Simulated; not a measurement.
# NaBa2ReO6, r2SCAN: a self-consistent calculation at fixed positions

Program: an electronic-structure code (development build), plane waves with its own PAW datasets. The cell is strained, with displaced atoms. It was generated, and needn't be a real material.

## Input

Lengths are in Å, energies in eV and positions fractional. Keys for the starting density, mixing and convergence are left out.

```yaml
crystal:
  lattice:
    - [0.045804, 4.084215, 4.202168]
    - [4.261721, -0.032919, 4.28089]
    - [4.095563, 3.996779, 0.13324]
  atoms:
    - { symbol: Na, position: [0.5068, 0.499875, 0.492669] }
    - { symbol: Ba, position: [0.257938, 0.252476, 0.253777] }
    - { symbol: Ba, position: [0.761363, 0.745049, 0.746358] }
    - { symbol: Re, position: [0.004159, 0.000449, 0.003042] }
    - { symbol: O, position: [0.763737, 0.233292, 0.218028] }
    - { symbol: O, position: [0.225564, 0.779544, 0.22095] }
    - { symbol: O, position: [0.231821, 0.77789, 0.772888] }
    - { symbol: O, position: [0.779055, 0.222021, 0.773348] }
    - { symbol: O, position: [0.228224, 0.220451, 0.772905] }
    - { symbol: O, position: [0.774968, 0.767038, 0.230784] }
kpoints:
  mp_grid: { grid: [4, 4, 4], shift: [0.0, 0.0, 0.0] }
magnetization:
  spin_polarized: false
scf:
  occupations: { method: tetrahedron }
  lower_state_search: "off"
hamiltonian:
  pseudopotentials: { kind: paw }
  xc: r2scan
basis:
  ecutwfc: 500
```

## Result

- Free energy: -27719.3876 eV per cell, -2771.9388 eV per atom (its zero depends on the PAW datasets)
- Valence electrons: 80
- k-points at the start of the run: 36
- Spin: not polarised

Electrons near each atom are the smooth valence density's integral over a sphere (radii in Å: Na 1.40, Ba 1.40, Re 1.40, O 0.95). The spheres may overlap, only waves up to 11 Å⁻¹ are summed, and the values aren't ionic charges.

| Atom | Electrons |
|---|---|
| Na 1 | 8.65 |
| Ba 2 | 7.35 |
| Ba 3 | 7.35 |
| Re 4 | 15.33 |
| O 5 | 5.78 |
| O 6 | 5.84 |
| O 7 | 5.76 |
| O 8 | 5.79 |
| O 9 | 5.78 |
| O 10 | 5.74 |

Long-wave Fourier components of the smooth valence density, as the integral over the cell of the density times exp(-iG·r), in electrons:

| h k l | d, Å | Re | Im |
|---|---|---|---|
| 0 1 0 | 4.871 | 8.28 | -0.03 |
| 1 1 1 | 4.818 | 9.58 | -0.46 |
| 1 0 0 | 4.753 | 8.01 | 0.06 |
| 0 0 1 | 4.619 | 8.02 | -0.48 |
| 1 1 0 | 4.170 | 18.0 | -0.76 |
| 0 1 1 | 4.150 | 18.0 | 0.55 |
| 1 0 1 | 4.055 | 18.1 | 0.40 |
| 1 2 1 | 3.020 | 13.4 | -1.01 |
| 1 -1 0 | 2.945 | 12.8 | -1.72 |
| 2 1 1 | 2.929 | 12.7 | -1.32 |
| 0 1 -1 | 2.887 | 12.5 | -0.94 |
| 1 0 -1 | 2.869 | 12.2 | -1.19 |
| 1 1 2 | 2.858 | 12.6 | -0.89 |
| 0 2 1 | 2.552 | 0.04 | -0.22 |

This state isn't known to be the ground state.
